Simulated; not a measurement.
# EuSb, r2SCAN: a self-consistent calculation at fixed positions

Program: an electronic-structure code (development build), plane waves with its own PAW datasets. The cell is a known structure type with other elements put in, then strained and with its atoms displaced. It was generated, and needn't be a real material.

## Input

Lengths are in Å, energies in eV and positions fractional. Keys for the starting density, mixing and convergence are left out.

```yaml
crystal:
  lattice:
    - [-0.116154, 3.162295, 3.098294]
    - [2.986128, -0.043293, 3.025432]
    - [3.075897, 3.179202, -0.133062]
  atoms:
    - { symbol: Eu, position: [0.034044, 0.961351, 0.958386] }
    - { symbol: Sb, position: [0.423181, 0.51659, 0.498765] }
kpoints:
  mp_grid: { grid: [5, 5, 5], shift: [0.5, 0.5, 0.5] }
magnetization:
  spin_polarized: false
scf:
  occupations: { method: methfessel_paxton, width: 0.0524 }
hamiltonian:
  pseudopotentials: { kind: paw }
  xc: r2scan
basis:
  ecutwfc: 500
```

## Result

- Free energy: -15273.9823 eV per cell, -7636.9911 eV per atom (its zero depends on the PAW datasets)
- Energy extrapolated to zero smearing: -15273.9823 eV per cell
- Valence electrons: 32
- k-points at the start of the run: 63
- Spin: not polarised

Electrons near each atom are the smooth valence density's integral over a sphere (radii in Å: Eu 1.40, Sb 1.40). The spheres may overlap, only waves up to 11 Å⁻¹ are summed, and the values aren't ionic charges.

| Atom | Electrons |
|---|---|
| Eu 1 | 14.71 |
| Sb 2 | 13.37 |

Long-wave Fourier components of the smooth valence density, as its integral over the cell times exp(-iG·r), in electrons:

| h k l | d, Å | Re | Im |
|---|---|---|---|
| 0 0 1 | 3.713 | 0.37 | 2.85 |
| 1 0 0 | 3.688 | 1.70 | -7.29 |
| 0 1 0 | 3.570 | 0.47 | 3.72 |
| 1 1 1 | 3.506 | 1.03 | -0.70 |
| 1 0 1 | 3.192 | 18.4 | 4.92 |
| 1 1 0 | 3.123 | 18.4 | 3.71 |
| 0 1 1 | 3.084 | 17.6 | 3.81 |
| 1 0 -1 | 2.271 | 12.2 | -0.16 |
| 0 1 -1 | 2.254 | 13.6 | -0.86 |
| 1 -1 0 | 2.228 | 11.7 | 0.60 |
| 2 1 1 | 2.211 | 11.0 | 5.50 |
| 1 1 2 | 2.208 | 11.8 | 6.06 |
| 1 2 1 | 2.125 | 11.5 | 4.99 |
| 1 0 2 | 1.932 | 0.45 | -0.89 |

This state isn't known to be the ground state.
